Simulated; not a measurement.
# CeIr2Si2, PBE +U: a self-consistent calculation at fixed positions

Program: an electronic-structure code (development build), plane waves with its own PAW datasets. The cell matches entry 1535978 of the Crystallography Open Database, at 1.012 times its volume per atom.

## Input

Lengths are in Å, energies in eV and positions fractional. Keys for the starting density, mixing and convergence are left out.

```yaml
crystal:
  lattice:
    - [-2.05231442, 2.05231442, 5.10523379]
    - [2.05231442, -2.05231442, 5.10523379]
    - [2.05231442, 2.05231442, -5.10523379]
  atoms:
    - { symbol: Ce, position: [0.0, 0.0, 0.0] }
    - { symbol: Ir, position: [0.75, 0.25, 0.5] }
    - { symbol: Ir, position: [0.25, 0.75, 0.5] }
    - { symbol: Si, position: [0.3758, 0.3758, 0.0] }
    - { symbol: Si, position: [0.6242, 0.6242, 0.0] }
kpoints:
  mp_grid: { grid: [5, 5, 6], shift: [0.5, 0.5, 0.0] }
magnetization:
  spin_polarized: true
scf:
  occupations: { method: fermi_dirac }
hamiltonian:
  pseudopotentials: { kind: paw }
  xc: pbe
  hubbard:
    projectors: atomic
    sites:
      - { species: Ce, l: f, u_eff: 4.23 }
      - { species: Ir, l: d, u_eff: 3.78 }
basis:
  ecutwfc: 420
```

## Result

- Free energy: -31718.4009 eV per cell, -6343.6802 eV per atom (its zero depends on the PAW datasets)
- Energy extrapolated to zero smearing: -31718.3703 eV per cell
- Valence electrons: 54
- k-points at the start of the run: 76 (the crystal's symmetry wasn't imposed)
- Spin: collinear
- Total spin moment of the cell: about 1.1 μB

Electrons near each atom are the smooth valence density's integral over a sphere (radii in Å: Ce 1.40, Ir 1.40, Si 1.40). The spheres may overlap, only waves up to 11 Å⁻¹ are summed, and the values aren't ionic charges. The spin moments are the program's own, from other spheres that don't overlap.

| Atom | Electrons | Spin moment, μB |
|---|---|---|
| Ce 1 | 9.34 | 0.98 |
| Ir 2 | 16.31 | 0.00 |
| Ir 3 | 16.31 | 0.00 |
| Si 4 | 3.91 | 0.00 |
| Si 5 | 3.91 | 0.00 |

Long-wave Fourier components of the smooth valence density, as its integral over the cell times exp(-iG·r), in electrons:

| h k l | d, Å | Re | Im |
|---|---|---|---|
| 1 1 -1 | 5.105 | -19.7 | 0.00 |
| 0 1 -1 | 3.808 | 3.83 | 0.00 |
| 0 1 0 | 3.808 | 3.83 | 0.00 |
| 1 0 0 | 3.808 | 3.83 | 0.00 |
| 1 0 -1 | 3.808 | 3.83 | 0.00 |
| 1 -1 0 | 2.902 | -13.2 | 0.00 |
| 0 0 1 | 2.902 | -13.2 | 0.00 |
| 1 2 -2 | 2.620 | 4.42 | 0.00 |
| 1 2 -1 | 2.620 | 4.43 | 0.00 |
| 2 1 -2 | 2.620 | 4.43 | 0.00 |
| 2 1 -1 | 2.620 | 4.42 | 0.00 |
| 2 2 -2 | 2.553 | 18.6 | 0.00 |
| 0 2 -1 | 2.523 | 19.6 | 0.00 |
| 1 1 -2 | 2.523 | 19.6 | 0.00 |

This state isn't known to be the ground state. An open f shell has many self-consistent states, and a run often ends in a higher one.
